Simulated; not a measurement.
# K2Pb6Mn2, a composed functional: a self-consistent calculation at fixed positions

Program: an electronic-structure code (development build), plane waves with its own PAW datasets. The cell is a known structure type with other elements put in, at an estimated volume. It was generated, and needn't be a real material.

## Input

Lengths are in Å, energies in eV and positions fractional. Keys for the starting density, mixing and convergence are left out.

```yaml
crystal:
  lattice:
    - [7.367438, 0.0, 0.0]
    - [-3.683719, 6.38039, 0.0]
    - [0.0, 0.0, 6.259174]
  atoms:
    - { symbol: K, position: [0.3333, 0.6667, 0.75] }
    - { symbol: K, position: [0.6666, 0.3333, 0.25] }
    - { symbol: Pb, position: [0.1653, 0.8347, 0.25] }
    - { symbol: Pb, position: [0.3306, 0.1653, 0.75] }
    - { symbol: Pb, position: [0.1653, 0.3306, 0.25] }
    - { symbol: Pb, position: [0.8347, 0.1653, 0.75] }
    - { symbol: Pb, position: [0.6694, 0.8347, 0.25] }
    - { symbol: Pb, position: [0.8347, 0.6694, 0.75] }
    - { symbol: Mn, position: [0.0, 0.0, 0.0] }
    - { symbol: Mn, position: [0.0, 0.0, 0.5] }
kpoints:
  mp_grid: { grid: [3, 3, 3], shift: [0.0, 0.0, 0.0] }
magnetization:
  spin_polarized: false
scf:
  occupations: { method: methfessel_paxton, width: 0.2374 }
  lower_state_search: "off"
hamiltonian:
  pseudopotentials: { kind: paw }
  xc: { exchange: { pbe: 0.12, rpw86: 0.88 }, correlation: pbe }
basis:
  ecutwfc: 420
```

## Result

- Free energy: -82826.4144 eV per cell, -8282.6414 eV per atom (its zero depends on the PAW datasets)
- Energy extrapolated to zero smearing: -82826.3943 eV per cell
- Valence electrons: 132
- k-points at the start of the run: 8
- Spin: not polarised

Electrons near each atom are the smooth valence density's integral over a sphere (radii in Å: K 1.40, Pb 1.40, Mn 1.40). The spheres may overlap, only waves up to 11 Å⁻¹ are summed, and the values aren't ionic charges.

| Atom | Electrons |
|---|---|
| K 1 | 7.85 |
| K 2 | 7.85 |
| Pb 3 | 12.09 |
| Pb 4 | 12.09 |
| Pb 5 | 12.09 |
| Pb 6 | 12.09 |
| Pb 7 | 12.09 |
| Pb 8 | 12.09 |
| Mn 9 | 14.71 |
| Mn 10 | 14.71 |

Long-wave Fourier components of the smooth valence density, as its integral over the cell times exp(-iG·r), in electrons:

| h k l | d, Å | Re | Im |
|---|---|---|---|
| 0 1 0 | 6.380 | 32.5 | 0.00 |
| 1 0 0 | 6.380 | 32.5 | 0.00 |
| 1 -1 0 | 6.380 | 32.5 | 0.00 |
| 0 1 1 | 4.468 | 6.13 | 0.00 |
| 0 1 -1 | 4.468 | -6.13 | 0.00 |
| 1 0 1 | 4.468 | -6.13 | 0.00 |
| 1 0 -1 | 4.468 | 6.13 | 0.00 |
| 1 -1 1 | 4.468 | 6.13 | 0.00 |
| 1 -1 -1 | 4.468 | -6.13 | 0.00 |
| 1 1 0 | 3.684 | 17.2 | 0.00 |
| 1 -2 0 | 3.684 | 17.2 | 0.00 |
| 2 -1 0 | 3.684 | 17.2 | 0.01 |
| 0 2 0 | 3.190 | -7.51 | 0.00 |
| 2 0 0 | 3.190 | -7.50 | 0.00 |

This state isn't known to be the ground state.
